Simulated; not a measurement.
# Sc2F6Fe2O4Tl2, a composed functional: a self-consistent calculation at fixed positions

Program: an electronic-structure code (development build), plane waves with its own PAW datasets. The cell is a stack of two films. It was generated, and needn't be a real material.

## Input

Lengths are in Å, energies in eV and positions fractional. Keys for the starting density, mixing and convergence are left out.

```yaml
crystal:
  lattice:
    - [5.522456, -0.002913, -0.004942]
    - [-2.763926, 5.137746, 0.010218]
    - [-0.008794, 0.014878, 9.845465]
  atoms:
    - { symbol: Sc, position: [0.088012, 0.323023, 0.033019] }
    - { symbol: Sc, position: [0.760529, 0.684034, 0.253687] }
    - { symbol: F, position: [0.637759, 0.833041, 0.403189] }
    - { symbol: F, position: [0.158967, 0.889533, 0.317473] }
    - { symbol: F, position: [0.818743, 0.007114, 0.142773] }
    - { symbol: F, position: [0.886036, 0.53628, 0.094564] }
    - { symbol: F, position: [0.371489, 0.484057, 0.191379] }
    - { symbol: F, position: [0.708693, 0.36127, 0.359429] }
    - { symbol: Fe, position: [0.267343, 0.944845, 0.878603], spin: 4.0 }
    - { symbol: Fe, position: [0.267947, 0.933495, 0.516155], spin: 4.0 }
    - { symbol: O, position: [0.448813, 0.295844, 0.944045] }
    - { symbol: O, position: [0.277535, 0.935337, 0.697713] }
    - { symbol: O, position: [0.947286, 0.788988, 0.944309] }
    - { symbol: O, position: [0.440748, 0.786175, 0.939421] }
    - { symbol: Tl, position: [0.942238, 0.277972, 0.753558] }
    - { symbol: Tl, position: [0.600821, 0.596266, 0.636266] }
kpoints:
  mp_grid: { grid: [4, 4, 2], shift: [0.5, 0.0, 0.0] }
magnetization:
  spin_polarized: true
scf:
  occupations: { method: methfessel_paxton, width: 0.0283 }
hamiltonian:
  pseudopotentials: { kind: paw }
  xc: { exchange: slater, correlation: lda }
basis:
  ecutwfc: 420
```

## Result

- Free energy: -42296.9980 eV per cell, -2643.5624 eV per atom (its zero depends on the PAW datasets)
- Energy extrapolated to zero smearing: -42296.9980 eV per cell
- Valence electrons: 146
- k-points at the start of the run: 16
- Spin: collinear
- Total spin moment of the cell: about 0.0 μB

Electrons near each atom are the smooth valence density's integral over a sphere (radii in Å: Sc 1.40, F 0.96, Fe 1.40, O 0.95, Tl 1.40). The spheres may overlap, only waves up to 11 Å⁻¹ are summed, and the values aren't ionic charges. The spin moments are the program's own, from other spheres that don't overlap.

| Atom | Electrons | Spin moment, μB |
|---|---|---|
| Sc 1 | 9.55 | -0.03 |
| Sc 2 | 10.10 | 0.00 |
| F 3 | 6.66 | 0.01 |
| F 4 | 6.67 | 0.03 |
| F 5 | 6.69 | -0.01 |
| F 6 | 6.69 | 0.00 |
| F 7 | 6.69 | -0.01 |
| F 8 | 6.63 | 0.00 |
| Fe 9 | 17.41 | -1.92 |
| Fe 10 | 15.42 | 2.70 |
| O 11 | 5.45 | -0.16 |
| O 12 | 5.65 | 0.02 |
| O 13 | 5.49 | -0.16 |
| O 14 | 5.49 | -0.14 |
| Tl 15 | 11.14 | -0.06 |
| Tl 16 | 11.10 | -0.03 |

Long-wave Fourier components of the smooth valence density, as its integral over the cell times exp(-iG·r), in electrons:

| h k l | d, Å | Re | Im |
|---|---|---|---|
| 0 0 1 | 9.845 | 12.1 | 1.43 |
| 0 1 0 | 5.136 | 12.1 | 19.1 |
| 0 0 2 | 4.923 | 2.73 | 6.79 |
| 1 -1 0 | 4.866 | 1.33 | -21.2 |
| 1 0 0 | 4.862 | 0.40 | -9.93 |
| 0 1 1 | 4.559 | -1.02 | 1.37 |
| 0 1 -1 | 4.548 | -14.0 | -23.9 |
| 1 -1 -1 | 4.368 | -2.76 | 23.3 |
| 1 0 -1 | 4.360 | -6.24 | -1.72 |
| 1 0 1 | 4.359 | 35.5 | -7.56 |
| 1 -1 1 | 4.357 | 6.02 | -3.18 |
| 0 1 2 | 3.559 | 4.88 | 23.7 |
| 0 1 -2 | 3.549 | 16.3 | -17.3 |
| 1 -1 -2 | 3.466 | -26.1 | 5.59 |

This state isn't known to be the ground state.
